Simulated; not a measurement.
# Hf2Te2Ge2, r2SCANh: a self-consistent calculation at fixed positions

Program: an electronic-structure code (development build), plane waves with its own PAW datasets. The cell matches entry 1538440 of the Crystallography Open Database, at 1.042 times its volume per atom.

## Input

Lengths are in Å, energies in eV and positions fractional. Keys for the starting density, mixing and convergence are left out.

```yaml
crystal:
  lattice:
    - [3.923383, 0.0, 0.0]
    - [0.0, 3.923383, 0.0]
    - [0.0, 0.0, 8.617249]
  atoms:
    - { symbol: Hf, position: [0.0, 0.5, 0.241] }
    - { symbol: Hf, position: [0.5, 0.0, 0.759] }
    - { symbol: Te, position: [0.0, 0.5, 0.62] }
    - { symbol: Te, position: [0.5, 0.0, 0.38] }
    - { symbol: Ge, position: [0.0, 0.0, 0.0] }
    - { symbol: Ge, position: [0.5, 0.5, 0.0] }
kpoints:
  mp_grid: { grid: [3, 3, 1], shift: [0, 0, 0] }
magnetization:
  spin_polarized: false
scf:
  occupations: { method: fermi_dirac }
hamiltonian:
  pseudopotentials: { kind: paw }
  xc: r2scanh
basis:
  ecutwfc: 500
```

## Result

The hybrid ran on the mesh above. Its free energy and density were then corrected to a 5×5×2 mesh, by adding the change that an r2SCAN run showed between the two meshes.

- Free energy: -54061.6287 eV per cell, -9010.2715 eV per atom (its zero depends on the PAW datasets)
- Valence electrons: 112
- k-points at the start of the run: 3
- Spin: not polarised

Electrons near each atom are the smooth valence density's integral over a sphere (radii in Å: Hf 1.40, Te 1.40, Ge 1.40). The spheres may overlap, only waves up to 11 Å⁻¹ are summed, and the values aren't ionic charges.

| Atom | Electrons |
|---|---|
| Hf 1 | 23.82 |
| Hf 2 | 23.82 |
| Te 3 | 14.26 |
| Te 4 | 14.26 |
| Ge 5 | 13.03 |
| Ge 6 | 13.03 |

Long-wave Fourier components of the smooth valence density, as its integral over the cell times exp(-iG·r), in electrons:

| h k l | d, Å | Re | Im |
|---|---|---|---|
| 0 0 1 | 8.617 | 7.70 | 0.00 |
| 0 0 2 | 4.309 | -17.0 | 0.00 |
| 0 1 1 | 3.571 | 0.00 | 23.5 |
| 0 1 -1 | 3.571 | 0.00 | -23.5 |
| 1 0 1 | 3.571 | 0.00 | -23.5 |
| 1 0 -1 | 3.571 | 0.00 | 23.5 |
| 0 1 2 | 2.901 | 0.00 | 22.1 |
| 0 1 -2 | 2.901 | 0.00 | -22.1 |
| 1 0 2 | 2.901 | 0.00 | -22.1 |
| 1 0 -2 | 2.901 | 0.00 | 22.1 |
| 0 0 3 | 2.872 | 24.5 | 0.00 |
| 1 1 0 | 2.774 | -31.8 | 0.00 |
| 1 -1 0 | 2.774 | -31.8 | 0.00 |
| 1 1 1 | 2.641 | 28.3 | 0.00 |

This state isn't known to be the ground state.
